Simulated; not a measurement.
# I6B2, r2SCAN: a self-consistent calculation at fixed positions

Program: an electronic-structure code (development build), plane waves with its own PAW datasets. The cell is a crystal's, with a point defect. It was generated, and needn't be a real material.

## Input

Lengths are in Å, energies in eV and positions fractional. Keys for the starting density, mixing and convergence are left out.

```yaml
crystal:
  lattice:
    - [3.664791, 6.33881, 0.173852]
    - [-3.524626, 6.257886, -0.139657]
    - [0.325379, 0.02049, 7.48708]
  atoms:
    - { symbol: I, position: [0.665741, 0.668285, 0.253095] }
    - { symbol: B, position: [0.324032, 0.363329, 0.758997] }
    - { symbol: I, position: [0.361812, 0.966951, 0.268073] }
    - { symbol: I, position: [0.033482, 0.330635, 0.747529] }
    - { symbol: I, position: [0.697043, 0.335892, 0.23752] }
    - { symbol: I, position: [0.66488, 0.026027, 0.765323] }
    - { symbol: B, position: [0.969344, 0.682232, 0.241212] }
    - { symbol: I, position: [0.318339, 0.663186, 0.740733] }
kpoints:
  mp_grid: { grid: [3, 3, 3], shift: [0.0, 0.0, 0.0] }
magnetization:
  spin_polarized: false
scf:
  occupations: { method: methfessel_paxton, width: 0.0393 }
  lower_state_search: "off"
hamiltonian:
  pseudopotentials: { kind: paw }
  xc: r2scan
total_charge: -1
basis:
  ecutwfc: 500
```

## Result

- Free energy: -45462.4931 eV per cell, -5682.8116 eV per atom (its zero depends on the PAW datasets)
- Energy extrapolated to zero smearing: -45462.4927 eV per cell
- Valence electrons: 109
- k-points at the start of the run: 14
- Spin: not polarised

Electrons near each atom are the smooth valence density's integral over a sphere (radii in Å: I 1.40, B 1.15). The spheres may overlap, only waves up to 11 Å⁻¹ are summed, and the values aren't ionic charges.

| Atom | Electrons |
|---|---|
| I 1 | 15.94 |
| B 2 | 2.49 |
| I 3 | 15.57 |
| I 4 | 15.11 |
| I 5 | 15.44 |
| I 6 | 15.06 |
| B 7 | 2.17 |
| I 8 | 15.16 |

Long-wave Fourier components of the smooth valence density, as its integral over the cell times exp(-iG·r), in electrons:

| h k l | d, Å | Re | Im |
|---|---|---|---|
| 0 0 1 | 7.466 | -0.17 | -0.02 |
| 1 1 0 | 6.297 | -2.70 | -19.9 |
| 1 0 0 | 6.289 | -19.6 | 9.89 |
| 0 1 0 | 6.171 | -3.12 | 0.74 |
| 1 0 1 | 5.007 | 20.4 | 21.5 |
| 0 1 -1 | 4.936 | -9.24 | -1.82 |
| 1 1 1 | 4.823 | -29.5 | 2.82 |
| 1 1 -1 | 4.804 | 30.8 | 2.92 |
| 1 0 -1 | 4.635 | -19.2 | -13.5 |
| 0 1 1 | 4.595 | 8.39 | -2.47 |
| 0 0 2 | 3.733 | -73.6 | 1.78 |
| 2 1 0 | 3.658 | -13.9 | -3.78 |
| 1 2 0 | 3.588 | -12.4 | 9.76 |
| 1 -1 0 | 3.584 | -21.3 | 12.7 |

This state isn't known to be the ground state.
